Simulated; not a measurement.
# MgC, r2SCAN: a self-consistent calculation at fixed positions

Program: an electronic-structure code (development build), plane waves with its own PAW datasets. The cell is a known structure type with other elements put in, at an estimated volume. It was generated, and needn't be a real material.

## Input

Lengths are in Å, energies in eV and positions fractional. Keys for the starting density, mixing and convergence are left out.

```yaml
crystal:
  lattice:
    - [0.0, 2.09826, 2.09826]
    - [2.09826, 0.0, 2.09826]
    - [2.09826, 2.09826, 0.0]
  atoms:
    - { symbol: Mg, position: [0.0, 0.0, 0.0] }
    - { symbol: C, position: [0.5, 0.5, 0.5] }
kpoints:
  mp_grid: { grid: [7, 7, 7], shift: [0.0, 0.0, 0.0] }
magnetization:
  spin_polarized: false
scf:
  occupations: { method: fermi_dirac, width: 0.0109 }
  lower_state_search: "off"
hamiltonian:
  pseudopotentials: { kind: paw }
  xc: r2scan
basis:
  ecutwfc: 500
```

## Result

- Free energy: -2174.7091 eV per cell, -1087.3545 eV per atom (its zero depends on the PAW datasets)
- Energy extrapolated to zero smearing: -2174.7074 eV per cell
- Valence electrons: 14
- k-points at the start of the run: 20
- Spin: not polarised

Electrons near each atom are the smooth valence density's integral over a sphere (radii in Å: Mg 1.40, C 1.06). The spheres may overlap, only waves up to 11 Å⁻¹ are summed, and the values aren't ionic charges.

| Atom | Electrons |
|---|---|
| Mg 1 | 10.17 |
| C 2 | 3.72 |

Long-wave Fourier components of the smooth valence density, as its integral over the cell times exp(-iG·r), in electrons:

| h k l | d, Å | Re | Im |
|---|---|---|---|
| 0 0 1 | 2.423 | 4.66 | 0.00 |
| 0 1 0 | 2.423 | 4.66 | 0.00 |
| 1 0 0 | 2.423 | 4.66 | 0.00 |
| 1 1 1 | 2.423 | 4.66 | 0.00 |
| 0 1 1 | 2.098 | 7.25 | 0.00 |
| 1 0 1 | 2.098 | 7.25 | 0.00 |
| 1 1 0 | 2.098 | 7.25 | 0.00 |
| 0 1 -1 | 1.484 | 4.93 | 0.00 |
| 1 0 -1 | 1.484 | 4.93 | 0.00 |
| 1 1 2 | 1.484 | 4.93 | 0.00 |
| 1 2 1 | 1.484 | 4.93 | 0.00 |
| 1 -1 0 | 1.484 | 4.93 | 0.00 |
| 2 1 1 | 1.484 | 4.93 | 0.00 |
| 0 1 2 | 1.265 | 3.57 | 0.00 |

This state isn't known to be the ground state.
